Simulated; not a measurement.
# TiCs2Cl6, PBE: a self-consistent calculation at fixed positions

Program: an electronic-structure code (development build), plane waves with its own PAW datasets. The cell is strained, with displaced atoms. It was generated, and needn't be a real material.

## Input

Lengths are in Å, energies in eV and positions fractional. Keys for the starting density, mixing and convergence are left out.

```yaml
crystal:
  lattice:
    - [-0.131355, 5.181178, 5.083931]
    - [5.094947, -0.082162, 5.034738]
    - [4.908536, 4.945574, 0.10425]
  atoms:
    - { symbol: Ti, position: [0.990415, 0.005622, 0.970774] }
    - { symbol: Cs, position: [0.237864, 0.248803, 0.246336] }
    - { symbol: Cs, position: [0.726942, 0.730606, 0.769044] }
    - { symbol: Cl, position: [0.757103, 0.232435, 0.227652] }
    - { symbol: Cl, position: [0.253039, 0.762979, 0.201623] }
    - { symbol: Cl, position: [0.214815, 0.77971, 0.767976] }
    - { symbol: Cl, position: [0.746004, 0.249789, 0.736559] }
    - { symbol: Cl, position: [0.245748, 0.236316, 0.752192] }
    - { symbol: Cl, position: [0.758729, 0.774486, 0.262199] }
kpoints:
  mp_grid: { grid: [3, 3, 3], shift: [0.5, 0.0, 0.5] }
magnetization:
  spin_polarized: false
scf:
  occupations: { method: fermi_dirac }
  lower_state_search: "off"
hamiltonian:
  pseudopotentials: { kind: paw }
  xc: pbe
basis:
  ecutwfc: 420
```

## Result

- Free energy: -20334.1902 eV per cell, -2259.3545 eV per atom (its zero depends on the PAW datasets)
- Energy extrapolated to zero smearing: -20334.1901 eV per cell
- Valence electrons: 72
- k-points at the start of the run: 14
- Spin: not polarised

Electrons near each atom are the smooth valence density's integral over a sphere (radii in Å: Ti 1.40, Cs 1.40, Cl 1.28). The spheres may overlap, only waves up to 11 Å⁻¹ are summed, and the values aren't ionic charges.

| Atom | Electrons |
|---|---|
| Ti 1 | 10.96 |
| Cs 2 | 6.70 |
| Cs 3 | 6.70 |
| Cl 4 | 6.21 |
| Cl 5 | 6.21 |
| Cl 6 | 6.28 |
| Cl 7 | 6.20 |
| Cl 8 | 6.20 |
| Cl 9 | 6.23 |

Long-wave Fourier components of the smooth valence density, as the integral over the cell of the density times exp(-iG·r), in electrons:

| h k l | d, Å | Re | Im |
|---|---|---|---|
| 1 0 0 | 5.998 | 11.5 | 0.70 |
| 0 1 0 | 5.921 | 13.0 | -0.60 |
| 1 1 1 | 5.799 | 14.5 | 1.90 |
| 0 0 1 | 5.640 | 13.0 | 1.93 |
| 1 0 1 | 5.095 | 8.75 | -0.11 |
| 0 1 1 | 5.060 | 9.00 | 2.33 |
| 1 1 0 | 5.005 | 9.25 | -1.12 |
| 1 -1 0 | 3.708 | 8.04 | -0.14 |
| 2 1 1 | 3.627 | 7.26 | 4.94 |
| 1 2 1 | 3.580 | 8.00 | 4.80 |
| 1 0 -1 | 3.537 | 7.24 | -2.23 |
| 0 1 -1 | 3.517 | 7.31 | 0.57 |
| 1 1 2 | 3.483 | 7.26 | -0.99 |
| 2 0 1 | 3.143 | 8.39 | 2.26 |

This state isn't known to be the ground state.
